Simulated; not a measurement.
# RbCd4As2, r2SCAN: a self-consistent calculation at fixed positions

Program: an electronic-structure code (development build), plane waves with its own PAW datasets. The cell is a crystal's, with a point defect. It was generated, and needn't be a real material.

## Input

Lengths are in Å, energies in eV and positions fractional. Keys for the starting density, mixing and convergence are left out.

```yaml
crystal:
  lattice:
    - [4.510708, -0.031484, -0.006764]
    - [-2.28262, 3.947048, 0.002375]
    - [-2.283057, 1.322976, 12.352081]
  atoms:
    - { symbol: Rb, position: [0.482022, 0.491977, 0.497037] }
    - { symbol: Cd, position: [0.080199, 0.896597, 0.263996] }
    - { symbol: Cd, position: [0.914448, 0.084716, 0.744676] }
    - { symbol: Cd, position: [0.302261, 0.688976, 0.90947] }
    - { symbol: Cd, position: [0.699212, 0.30235, 0.086073] }
    - { symbol: As, position: [0.214425, 0.772716, 0.6943] }
    - { symbol: As, position: [0.003776, 0.990303, 0.005434] }
kpoints:
  mp_grid: { grid: [5, 5, 2], shift: [0.0, 0.5, 0.0] }
magnetization:
  spin_polarized: false
scf:
  occupations: { method: fermi_dirac }
  lower_state_search: "off"
hamiltonian:
  pseudopotentials: { kind: paw }
  xc: r2scan
basis:
  ecutwfc: 500
```

## Result

- Free energy: -46080.9539 eV per cell, -6582.9934 eV per atom (its zero depends on the PAW datasets)
- Energy extrapolated to zero smearing: -46080.9229 eV per cell
- Valence electrons: 119
- k-points at the start of the run: 26
- Spin: not polarised

Electrons near each atom are the smooth valence density's integral over a sphere (radii in Å: Rb 1.40, Cd 1.40, As 1.40). The spheres may overlap, only waves up to 11 Å⁻¹ are summed, and the values aren't ionic charges.

| Atom | Electrons |
|---|---|
| Rb 1 | 7.45 |
| Cd 2 | 18.61 |
| Cd 3 | 18.72 |
| Cd 4 | 18.68 |
| Cd 5 | 18.65 |
| As 6 | 14.11 |
| As 7 | 14.04 |

Long-wave Fourier components of the smooth valence density, as its integral over the cell times exp(-iG·r), in electrons:

| h k l | d, Å | Re | Im |
|---|---|---|---|
| 0 0 1 | 12.349 | 31.8 | 13.6 |
| 0 0 2 | 6.175 | -9.56 | -7.02 |
| 0 0 3 | 4.116 | 19.6 | -8.04 |
| 1 -1 -1 | 3.915 | 22.8 | 11.0 |
| 0 1 0 | 3.909 | 22.9 | 13.3 |
| 1 0 0 | 3.867 | 25.9 | -11.8 |
| 1 -1 0 | 3.848 | -4.27 | -4.74 |
| 0 1 1 | 3.845 | -3.17 | -2.34 |
| 1 0 -1 | 3.808 | -4.65 | 3.24 |
| 1 -1 -2 | 3.626 | 17.1 | -4.38 |
| 0 1 -1 | 3.619 | 14.1 | -5.63 |
| 1 0 1 | 3.582 | 16.1 | 6.37 |
| 1 -1 1 | 3.473 | -42.8 | -7.54 |
| 0 1 2 | 3.472 | -43.4 | -11.5 |

This state isn't known to be the ground state.
